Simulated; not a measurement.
# As2K4Be, PBE: a self-consistent calculation at fixed positions

Program: an electronic-structure code (development build), plane waves with its own PAW datasets. The cell is a known structure type with other elements put in, then strained and with its atoms displaced. It was generated, and needn't be a real material.

## Input

Lengths are in Å, energies in eV and positions fractional. Keys for the starting density, mixing and convergence are left out.

```yaml
crystal:
  lattice:
    - [5.554507, -0.04239, 0.04848]
    - [-2.813964, 4.956222, -0.039702]
    - [0.097154, -3.316781, 8.633025]
  atoms:
    - { symbol: As, position: [0.092062, 0.178851, 0.244586] }
    - { symbol: As, position: [0.919174, 0.836331, 0.779484] }
    - { symbol: K, position: [0.391032, 0.768156, 0.138886] }
    - { symbol: K, position: [0.619159, 0.243976, 0.865914] }
    - { symbol: K, position: [0.212052, 0.432952, 0.640754] }
    - { symbol: K, position: [0.801596, 0.594039, 0.378993] }
    - { symbol: Be, position: [0.971903, 0.968951, 0.999776] }
kpoints:
  mp_grid: { grid: [4, 4, 2], shift: [0.0, 0.0, 0.5] }
magnetization:
  spin_polarized: false
scf:
  occupations: { method: fermi_dirac }
  lower_state_search: "off"
hamiltonian:
  pseudopotentials: { kind: paw }
  xc: pbe
basis:
  ecutwfc: 420
```

## Result

- Free energy: -15958.7828 eV per cell, -2279.8261 eV per atom (its zero depends on the PAW datasets)
- Energy extrapolated to zero smearing: -15958.7822 eV per cell
- Valence electrons: 68
- k-points at the start of the run: 16
- Spin: not polarised

Electrons near each atom are the smooth valence density's integral over a sphere (radii in Å: As 1.40, K 1.40, Be 1.31). The spheres may overlap, only waves up to 11 Å⁻¹ are summed, and the values aren't ionic charges.

| Atom | Electrons |
|---|---|
| As 1 | 14.07 |
| As 2 | 14.22 |
| K 3 | 7.85 |
| K 4 | 7.85 |
| K 5 | 7.83 |
| K 6 | 7.83 |
| Be 7 | 2.30 |

Long-wave Fourier components of the smooth valence density, as its integral over the cell times exp(-iG·r), in electrons:

| h k l | d, Å | Re | Im |
|---|---|---|---|
| 0 0 1 | 8.622 | 4.50 | 0.23 |
| 0 1 -1 | 4.853 | 18.9 | 1.07 |
| 1 -1 0 | 4.771 | 16.7 | 0.30 |
| 1 0 0 | 4.738 | 16.7 | -0.37 |
| 0 1 0 | 4.601 | 2.52 | 0.61 |
| 1 -1 1 | 4.586 | 5.60 | -0.72 |
| 1 0 -1 | 4.490 | 4.59 | 0.55 |
| 0 0 2 | 4.311 | -25.8 | 3.87 |
| 0 1 -2 | 3.934 | -11.1 | -0.20 |
| 1 0 1 | 3.881 | -14.8 | 1.16 |
| 1 -1 -1 | 3.857 | -14.1 | -0.44 |
| 1 -1 2 | 3.579 | 4.81 | 1.15 |
| 0 1 1 | 3.560 | 2.59 | 0.33 |
| 1 0 -2 | 3.502 | 4.17 | -0.92 |

This state isn't known to be the ground state.
